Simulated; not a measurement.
# Rh3B2Y, LDA with spin-orbit coupling: a self-consistent calculation at fixed positions

Program: an electronic-structure code (development build), plane waves with its own PAW datasets. The cell is a crystal's, with a point defect. It was generated, and needn't be a real material.

## Input

Lengths are in Å, energies in eV and positions fractional. Keys for the starting density, mixing and convergence are left out.

```yaml
crystal:
  lattice:
    - [5.442031, 0.043911, 0.021353]
    - [2.682968, -4.76448, -0.013651]
    - [0.037017, -0.015857, -3.17067]
  atoms:
    - { symbol: Rh, position: [0.497396, 0.482, 0.49781], spin: 1, spin_axis: [0.01167, -0.005, -0.99992] }
    - { symbol: Rh, position: [0.995292, 0.520445, 0.503939], spin: 1, spin_axis: [0.01167, -0.005, -0.99992] }
    - { symbol: B, position: [0.345263, 0.318034, 0.012307] }
    - { symbol: B, position: [0.6662, 0.659447, 0.010312] }
    - { symbol: "Y", position: [0.991489, 0.015799, 0.010953] }
    - { symbol: Rh, position: [0.502679, 0.99497, 0.47555], spin: 1, spin_axis: [0.01167, -0.005, -0.99992] }
kpoints:
  mp_grid: { grid: [4, 4, 6], shift: [0.5, 0.0, 0.5] }
magnetization:
  noncollinear: true
  spin_orbit: true
scf:
  occupations: { method: cold, width: 0.1048 }
hamiltonian:
  pseudopotentials: { kind: paw_fr }
  xc: lda
basis:
  ecutwfc: 420
```

## Result

- Free energy: -22890.8390 eV per cell, -3815.1398 eV per atom (its zero depends on the PAW datasets)
- Energy extrapolated to zero smearing: -22890.8399 eV per cell
- Valence electrons: 68
- k-points at the start of the run: 96
- Spin: spinor wavefunctions, with every site's spin moment under 0.01 μB

Electrons near each atom are the smooth valence density's integral over a sphere (radii in Å: Rh 1.40, B 1.15, Y 1.40). The spheres may overlap, only waves up to 11 Å⁻¹ are summed, and the values aren't ionic charges.

| Atom | Electrons |
|---|---|
| Rh 1 | 16.59 |
| Rh 2 | 16.50 |
| B 3 | 2.94 |
| B 4 | 2.85 |
| Y 5 | 8.88 |
| Rh 6 | 16.56 |

Long-wave Fourier components of the smooth valence density, as its integral over the cell times exp(-iG·r), in electrons:

| h k l | d, Å | Re | Im |
|---|---|---|---|
| 0 1 0 | 4.786 | -8.08 | -0.28 |
| 1 0 0 | 4.763 | -8.48 | 0.94 |
| 1 1 0 | 4.698 | -8.30 | 2.55 |
| 0 0 1 | 3.171 | -24.9 | -2.22 |
| 1 -1 0 | 2.772 | -3.05 | -1.60 |
| 1 2 0 | 2.733 | -3.10 | -5.46 |
| 2 1 0 | 2.721 | -2.96 | -0.75 |
| 0 1 1 | 2.656 | 12.9 | -2.78 |
| 1 1 1 | 2.643 | 12.8 | -1.39 |
| 1 0 1 | 2.642 | 12.7 | 1.61 |
| 1 0 -1 | 2.637 | 12.6 | -1.64 |
| 0 1 -1 | 2.631 | 12.9 | 0.85 |
| 1 1 -1 | 2.614 | 12.7 | -3.11 |
| 0 2 0 | 2.393 | 27.7 | -0.58 |

This state isn't known to be the ground state.
